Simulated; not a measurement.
# Rh3EuB2, ωPBEh: a self-consistent calculation at fixed positions

Program: an electronic-structure code (development build), plane waves with its own PAW datasets. The cell is a known structure type with other elements put in, at an estimated volume. It was generated, and needn't be a real material.

## Input

Lengths are in Å, energies in eV and positions fractional. Keys for the starting density, mixing and convergence are left out.

```yaml
crystal:
  lattice:
    - [5.58883712, 0.0, 0.0]
    - [-2.79441856, 4.84007731, 0.0]
    - [0.0, 0.0, 3.20162971]
  atoms:
    - { symbol: Rh, position: [0.5, 0.0, 0.5], spin: 1.0 }
    - { symbol: Rh, position: [0.5, 0.5, 0.5], spin: -1.0 }
    - { symbol: Rh, position: [0.0, 0.5, 0.5], spin: 1.0 }
    - { symbol: Eu, position: [0.0, 0.0, 0.0], spin: -7.0 }
    - { symbol: B, position: [0.3333, 0.6667, 0.0] }
    - { symbol: B, position: [0.6666, 0.3333, 0.0] }
kpoints:
  mp_grid: { grid: [2, 2, 3], shift: [0, 0, 0] }
magnetization:
  spin_polarized: true
scf:
  occupations: { method: fermi_dirac }
hamiltonian:
  pseudopotentials: { kind: paw }
  xc: wpbeh
basis:
  ecutwfc: 420
```

## Result

The hybrid ran on the mesh above. Its free energy and density were then corrected to a 4×4×6 mesh, by adding the change that a PBE run showed between the two meshes.

- Free energy: -28285.9926 eV per cell, -4714.3321 eV per atom (its zero depends on the PAW datasets)
- Valence electrons: 74
- k-points at the start of the run: 8
- Spin: collinear
- Total spin moment of the cell: about -6.5 μB

Electrons near each atom are the smooth valence density's integral over a sphere (radii in Å: Rh 1.40, Eu 1.40, B 1.15). The spheres may overlap, only waves up to 11 Å⁻¹ are summed, and the values aren't ionic charges. The spin moments are the program's own, from other spheres that don't overlap.

| Atom | Electrons | Spin moment, μB |
|---|---|---|
| Rh 1 | 16.47 | 0.12 |
| Rh 2 | 16.47 | 0.12 |
| Rh 3 | 16.47 | 0.12 |
| Eu 4 | 14.89 | -6.93 |
| B 5 | 2.75 | -0.01 |
| B 6 | 2.75 | -0.01 |

Long-wave Fourier components of the smooth valence density, as its integral over the cell times exp(-iG·r), in electrons:

| h k l | d, Å | Re | Im |
|---|---|---|---|
| 0 1 0 | 4.840 | -3.03 | 0.00 |
| 1 0 0 | 4.840 | -3.04 | 0.00 |
| 1 -1 0 | 4.840 | -3.04 | 0.00 |
| 0 0 1 | 3.202 | -20.6 | 0.00 |
| 1 1 0 | 2.794 | 1.19 | 0.00 |
| 1 -2 0 | 2.794 | 1.19 | 0.00 |
| 2 -1 0 | 2.794 | 1.19 | 0.00 |
| 0 1 1 | 2.670 | 17.3 | 0.00 |
| 0 1 -1 | 2.670 | 17.3 | 0.00 |
| 1 0 1 | 2.670 | 17.3 | 0.00 |
| 1 0 -1 | 2.670 | 17.3 | 0.00 |
| 1 -1 1 | 2.670 | 17.3 | 0.00 |
| 1 -1 -1 | 2.670 | 17.3 | 0.00 |
| 0 2 0 | 2.420 | 32.8 | 0.00 |

This state isn't known to be the ground state.
